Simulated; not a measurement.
# HoSe, PBE: a self-consistent calculation at fixed positions

Program: an electronic-structure code (development build), plane waves with its own PAW datasets. The cell is a known structure type with other elements put in, then strained and with its atoms displaced. It was generated, and needn't be a real material.

## Input

Lengths are in Å, energies in eV and positions fractional. Keys for the starting density, mixing and convergence are left out.

```yaml
crystal:
  lattice:
    - [-0.01289, 2.816589, 2.84754]
    - [2.910805, -0.026066, 2.860716]
    - [2.881634, 2.800593, 0.003105]
  atoms:
    - { symbol: Ho, position: [0.517304, 0.54518, 0.473644] }
    - { symbol: Se, position: [0.962817, 0.019647, 0.937988] }
kpoints:
  mp_grid: { grid: [5, 5, 6], shift: [0.0, 0.0, 0.0] }
magnetization:
  spin_polarized: false
scf:
  occupations: { method: fermi_dirac }
  lower_state_search: "off"
hamiltonian:
  pseudopotentials: { kind: paw }
  xc: pbe
basis:
  ecutwfc: 420
```

## Result

- Free energy: -16789.6093 eV per cell, -8394.8046 eV per atom (its zero depends on the PAW datasets)
- Energy extrapolated to zero smearing: -16789.2807 eV per cell
- Valence electrons: 37
- k-points at the start of the run: 76
- Spin: not polarised

Electrons near each atom are the smooth valence density's integral over a sphere (radii in Å: Ho 1.40, Se 1.40). The spheres may overlap, only waves up to 11 Å⁻¹ are summed, and the values aren't ionic charges.

| Atom | Electrons |
|---|---|
| Ho 1 | 19.12 |
| Se 2 | 15.29 |

Long-wave Fourier components of the smooth valence density, as its integral over the cell times exp(-iG·r), in electrons:

| h k l | d, Å | Re | Im |
|---|---|---|---|
| 0 1 0 | 3.327 | -2.38 | 2.64 |
| 1 0 0 | 3.307 | -3.10 | 4.29 |
| 1 1 1 | 3.287 | -3.93 | 8.85 |
| 0 0 1 | 3.282 | -3.53 | 2.03 |
| 0 1 1 | 2.902 | 23.6 | 1.25 |
| 1 1 0 | 2.853 | 22.7 | -3.86 |
| 1 0 1 | 2.821 | 21.5 | 6.87 |
| 1 2 1 | 2.040 | 15.8 | -1.81 |
| 1 -1 0 | 2.038 | 16.9 | 4.45 |
| 1 0 -1 | 2.029 | 17.0 | -3.82 |
| 0 1 -1 | 2.009 | 15.3 | -7.94 |
| 1 1 2 | 2.008 | 14.4 | 5.48 |
| 2 1 1 | 2.002 | 14.7 | 2.09 |
| 0 2 1 | 1.753 | -0.65 | 4.06 |

This state isn't known to be the ground state.
